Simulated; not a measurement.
# Pb6Gd2, r2SCAN: a self-consistent calculation at fixed positions

Program: an electronic-structure code (development build), plane waves with its own PAW datasets. The cell is a crystal's, with a point defect. It was generated, and needn't be a real material.

## Input

Lengths are in Å, energies in eV and positions fractional. Keys for the starting density, mixing and convergence are left out.

```yaml
crystal:
  lattice:
    - [9.618365, -0.149678, 0.274354]
    - [-0.074839, 5.02304, -0.127151]
    - [0.137177, -0.127151, 4.873576]
  atoms:
    - { symbol: Pb, position: [0.007642, 0.995647, 0.993358] }
    - { symbol: Gd, position: [0.495729, 0.009873, 0.002426] }
    - { symbol: Pb, position: [0.005768, 0.505442, 0.503135] }
    - { symbol: Pb, position: [0.492189, 0.494278, 0.502207] }
    - { symbol: Pb, position: [0.256191, 0.018039, 0.492527] }
    - { symbol: Pb, position: [0.754653, 0.99253, 0.475736] }
    - { symbol: Gd, position: [0.262341, 0.508676, 0.003293] }
    - { symbol: Pb, position: [0.757346, 0.495945, 0.000861] }
kpoints:
  mp_grid: { grid: [2, 4, 4], shift: [0.0, 0.5, 0.5] }
magnetization:
  spin_polarized: false
scf:
  occupations: { method: fermi_dirac }
  lower_state_search: standard
hamiltonian:
  pseudopotentials: { kind: paw }
  xc: r2scan
basis:
  ecutwfc: 500
```

## Result

- Free energy: -90204.1915 eV per cell, -11275.5239 eV per atom (its zero depends on the PAW datasets)
- Energy extrapolated to zero smearing: -90204.0627 eV per cell
- Valence electrons: 120
- k-points at the start of the run: 16
- Spin: not polarised

Electrons near each atom are the smooth valence density's integral over a sphere (radii in Å: Pb 1.40, Gd 1.40). The spheres may overlap, only waves up to 11 Å⁻¹ are summed, and the values aren't ionic charges.

| Atom | Electrons |
|---|---|
| Pb 1 | 12.00 |
| Gd 2 | 15.86 |
| Pb 3 | 12.03 |
| Pb 4 | 12.12 |
| Pb 5 | 12.12 |
| Pb 6 | 12.02 |
| Gd 7 | 15.87 |
| Pb 8 | 11.99 |

Long-wave Fourier components of the smooth valence density, as the integral over the cell of the density times exp(-iG·r), in electrons:

| h k l | d, Å | Re | Im |
|---|---|---|---|
| 1 0 0 | 9.604 | -4.66 | -5.97 |
| 0 1 0 | 5.016 | -0.09 | -0.84 |
| 0 0 1 | 4.863 | 6.85 | -1.90 |
| 2 0 0 | 4.802 | 0.12 | 4.66 |
| 1 -1 0 | 4.499 | -2.17 | 1.52 |
| 1 0 1 | 4.439 | -2.96 | -2.50 |
| 1 1 0 | 4.396 | -3.45 | 5.17 |
| 1 0 -1 | 4.245 | -4.61 | -3.82 |
| 0 1 -1 | 3.583 | 0.15 | 2.09 |
| 2 -1 0 | 3.519 | 5.95 | -1.51 |
| 2 0 1 | 3.516 | 0.22 | 3.51 |
| 1 -1 1 | 3.426 | -3.70 | 1.86 |
| 2 1 0 | 3.421 | 6.05 | -2.18 |
| 0 1 1 | 3.407 | 0.15 | -1.01 |

This state isn't known to be the ground state. Spin polarisation was switched off, and a magnetic state may lie much lower.
